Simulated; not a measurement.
# P2Co2La2, BLYP +U with spin-orbit coupling: a self-consistent calculation at fixed positions

Program: an electronic-structure code (development build), plane waves with its own PAW datasets. The cell is a known structure type with other elements put in, then strained and with its atoms displaced. It was generated, and needn't be a real material.

## Input

Lengths are in Å, energies in eV and positions fractional. Keys for the starting density, mixing and convergence are left out.

```yaml
crystal:
  lattice:
    - [0.023297, 3.852217, -0.018697]
    - [3.876065, 0.023297, -0.090746]
    - [2.1381, 1.976579, -7.935068]
  atoms:
    - { symbol: P, position: [0.51423, 0.93949, 0.011567] }
    - { symbol: P, position: [0.953905, 0.513824, 0.026863] }
    - { symbol: Co, position: [0.304597, 0.322998, 0.401691] }
    - { symbol: Co, position: [0.741063, 0.708057, 0.617041] }
    - { symbol: La, position: [0.17969, 0.180977, 0.773589] }
    - { symbol: La, position: [0.899978, 0.883213, 0.220503] }
kpoints:
  mp_grid: { grid: [5, 5, 3], shift: [0.5, 0.5, 0.5] }
magnetization:
  noncollinear: true
  spin_orbit: true
scf:
  occupations: { method: fermi_dirac }
hamiltonian:
  pseudopotentials: { kind: paw_fr }
  xc: blyp
  hubbard:
    projectors: all-electron-ortho-atomic
    sites: [{ species: La, l: f, u_eff: 7.18 }]
basis:
  ecutwfc: 420
```

## Result

- Free energy: -24331.3648 eV per cell, -4055.2275 eV per atom (its zero depends on the PAW datasets)
- Energy extrapolated to zero smearing: -24331.1687 eV per cell
- Valence electrons: 66
- k-points at the start of the run: 38
- Spin: spinor wavefunctions, with every site's spin moment under 0.01 μB

Electrons near each atom are the smooth valence density's integral over a sphere (radii in Å: P 1.39, Co 1.39, La 1.40). The spheres may overlap, only waves up to 11 Å⁻¹ are summed, and the values aren't ionic charges.

| Atom | Electrons |
|---|---|
| P 1 | 5.01 |
| P 2 | 5.05 |
| Co 3 | 16.23 |
| Co 4 | 16.29 |
| La 5 | 8.49 |
| La 6 | 8.78 |

Eigenvalues of the Hubbard occupation matrices (spin and orbital together):

- La 5 4f: 0.00 0.00 0.01 0.01 0.01 0.01 0.01 0.01 0.01 0.01 0.01 0.01 0.02 0.02
- La 6 4f: 0.01 0.01 0.01 0.01 0.01 0.01 0.01 0.01 0.01 0.01 0.01 0.01 0.02 0.02

Long-wave Fourier components of the smooth valence density, as its integral over the cell times exp(-iG·r), in electrons:

| h k l | d, Å | Re | Im |
|---|---|---|---|
| 0 0 1 | 7.873 | -13.5 | 0.48 |
| 0 0 2 | 3.937 | 0.34 | -2.51 |
| 0 1 1 | 3.802 | 1.46 | 0.98 |
| 1 0 1 | 3.750 | -3.03 | 1.05 |
| 1 0 0 | 3.733 | 1.41 | 0.06 |
| 0 1 0 | 3.720 | -3.45 | 0.87 |
| 0 1 2 | 3.189 | 18.9 | -2.95 |
| 1 0 2 | 3.119 | 19.9 | -5.18 |
| 1 0 -1 | 3.092 | 14.1 | 0.74 |
| 0 1 -1 | 3.048 | 16.2 | 1.08 |
| 1 1 1 | 2.747 | 25.5 | -10.1 |
| 1 -1 0 | 2.715 | 27.5 | -1.28 |
| 1 1 2 | 2.627 | -15.0 | 4.42 |
| 0 0 3 | 2.624 | 9.38 | -2.86 |

A later search on this cell and these settings reached a lower state, so the state above isn't the ground state.
